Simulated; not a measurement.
# COH2, a composed functional: a self-consistent calculation at fixed positions

Program: an electronic-structure code (development build), plane waves with its own PAW datasets. The system is an isolated atom, molecule or cluster in a periodic box.

## Input

Lengths are in Å, energies in eV and positions fractional. Keys for the starting density, mixing and convergence are left out.

```yaml
crystal:
  lattice:
    - [10.177413, 0.0, 0.0]
    - [0.0, 10.037693, 0.0]
    - [0.0, 0.0, 8.681545]
  atoms:
    - { symbol: C, position: [0.494398738, 0.506645724, 0.505406196] }
    - { symbol: O, position: [0.40812224, 0.586196884, 0.493332442] }
    - { symbol: H, position: [0.59187776, 0.542357334, 0.478443497] }
    - { symbol: H, position: [0.481261715, 0.413803116, 0.521556503] }
kpoints:
  mp_grid: { grid: [1, 1, 1], shift: [0, 0, 0] }
magnetization:
  spin_polarized: false
scf:
  occupations: { method: gaussian, width: 0.0144 }
hamiltonian:
  pseudopotentials: { kind: paw }
  xc:
    exchange: pbe
    correlation: pbe
    exx: { coeff: 0.356, omega: 0.138 }
basis:
  ecutwfc: 420
```

## Result

- Free energy: -848.0937 eV per cell, -212.0234 eV per atom (its zero depends on the PAW datasets)
- Valence electrons: 12
- k-points at the start of the run: 1
- Spin: not polarised

Electrons near each atom are the smooth valence density's integral over a sphere (radii in Å: C 1.06, O 0.95, H 0.66). The spheres may overlap, only waves up to 11 Å⁻¹ are summed, and the values aren't ionic charges.

| Atom | Electrons |
|---|---|
| C 1 | 5.33 |
| O 2 | 5.98 |
| H 3 | 0.91 |
| H 4 | 1.08 |

Long-wave Fourier components of the smooth valence density, as its integral over the cell times exp(-iG·r), in electrons:

| h k l | d, Å | Re | Im |
|---|---|---|---|
| 1 0 0 | 10.177 | -10.4 | -3.09 |
| 0 1 0 | 10.038 | -10.5 | 3.10 |
| 0 0 1 | 8.681 | -11.4 | -0.14 |
| 1 1 0 | 7.147 | 10.6 | 0.05 |
| 1 -1 0 | 7.147 | 7.60 | 4.98 |
| 1 0 1 | 6.605 | 9.80 | 3.03 |
| 1 0 -1 | 6.605 | 9.90 | 2.87 |
| 0 1 1 | 6.566 | 10.2 | -2.85 |
| 0 1 -1 | 6.566 | 9.73 | -3.07 |
| 1 1 1 | 5.518 | -10.3 | -0.17 |
| 1 1 -1 | 5.518 | -9.94 | 0.07 |
| 1 -1 1 | 5.518 | -6.97 | -4.76 |
| 1 -1 -1 | 5.518 | -7.42 | -4.76 |
| 2 0 0 | 5.089 | 6.45 | 4.72 |

This state isn't known to be the ground state.
